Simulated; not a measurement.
# Ni4Nd2, PBE: a self-consistent calculation at fixed positions

Program: an electronic-structure code (development build), plane waves with its own PAW datasets. The cell is a known structure type with other elements put in, at an estimated volume. It was generated, and needn't be a real material.

## Input

Lengths are in Å, energies in eV and positions fractional. Keys for the starting density, mixing and convergence are left out.

```yaml
crystal:
  lattice:
    - [0.0, 3.621417, 3.621417]
    - [3.621417, 0.0, 3.621417]
    - [3.621417, 3.621417, 0.0]
  atoms:
    - { symbol: Ni, position: [0.625, 0.625, 0.625] }
    - { symbol: Ni, position: [0.125, 0.625, 0.625] }
    - { symbol: Ni, position: [0.625, 0.625, 0.125] }
    - { symbol: Ni, position: [0.625, 0.125, 0.625] }
    - { symbol: Nd, position: [0.0, 0.0, 0.0] }
    - { symbol: Nd, position: [0.25, 0.25, 0.25] }
kpoints:
  mp_grid: { grid: [4, 4, 4], shift: [0.0, 0.0, 0.0] }
magnetization:
  spin_polarized: false
scf:
  occupations: { method: fermi_dirac }
  lower_state_search: "off"
hamiltonian:
  pseudopotentials: { kind: paw }
  xc: pbe
basis:
  ecutwfc: 420
```

## Result

- Free energy: -38020.4535 eV per cell, -6336.7423 eV per atom (its zero depends on the PAW datasets)
- Energy extrapolated to zero smearing: -38019.9340 eV per cell
- Valence electrons: 100
- k-points at the start of the run: 8
- Spin: not polarised

Electrons near each atom are the smooth valence density's integral over a sphere (radii in Å: Ni 1.38, Nd 1.40). The spheres may overlap, only waves up to 11 Å⁻¹ are summed, and the values aren't ionic charges.

| Atom | Electrons |
|---|---|
| Ni 1 | 17.75 |
| Ni 2 | 17.75 |
| Ni 3 | 17.75 |
| Ni 4 | 17.75 |
| Nd 5 | 11.79 |
| Nd 6 | 11.79 |

Long-wave Fourier components of the smooth valence density, as its integral over the cell times exp(-iG·r), in electrons:

| h k l | d, Å | Re | Im |
|---|---|---|---|
| 0 0 1 | 4.182 | -12.7 | 12.7 |
| 0 1 0 | 4.182 | -12.7 | 12.7 |
| 1 0 0 | 4.182 | -12.7 | 12.7 |
| 1 1 1 | 4.182 | -12.7 | -12.7 |
| 0 1 -1 | 2.561 | 10.3 | 0.00 |
| 1 0 -1 | 2.561 | 10.3 | 0.00 |
| 1 1 2 | 2.561 | 10.3 | 0.00 |
| 1 2 1 | 2.561 | 10.3 | 0.00 |
| 1 -1 0 | 2.561 | 10.3 | 0.00 |
| 2 1 1 | 2.561 | 10.3 | 0.00 |
| 0 1 2 | 2.184 | 19.7 | 19.7 |
| 0 2 1 | 2.184 | 19.7 | 19.7 |
| 1 0 2 | 2.184 | 19.7 | 19.7 |
| 1 1 -1 | 2.184 | 19.7 | -19.7 |

This state isn't known to be the ground state.
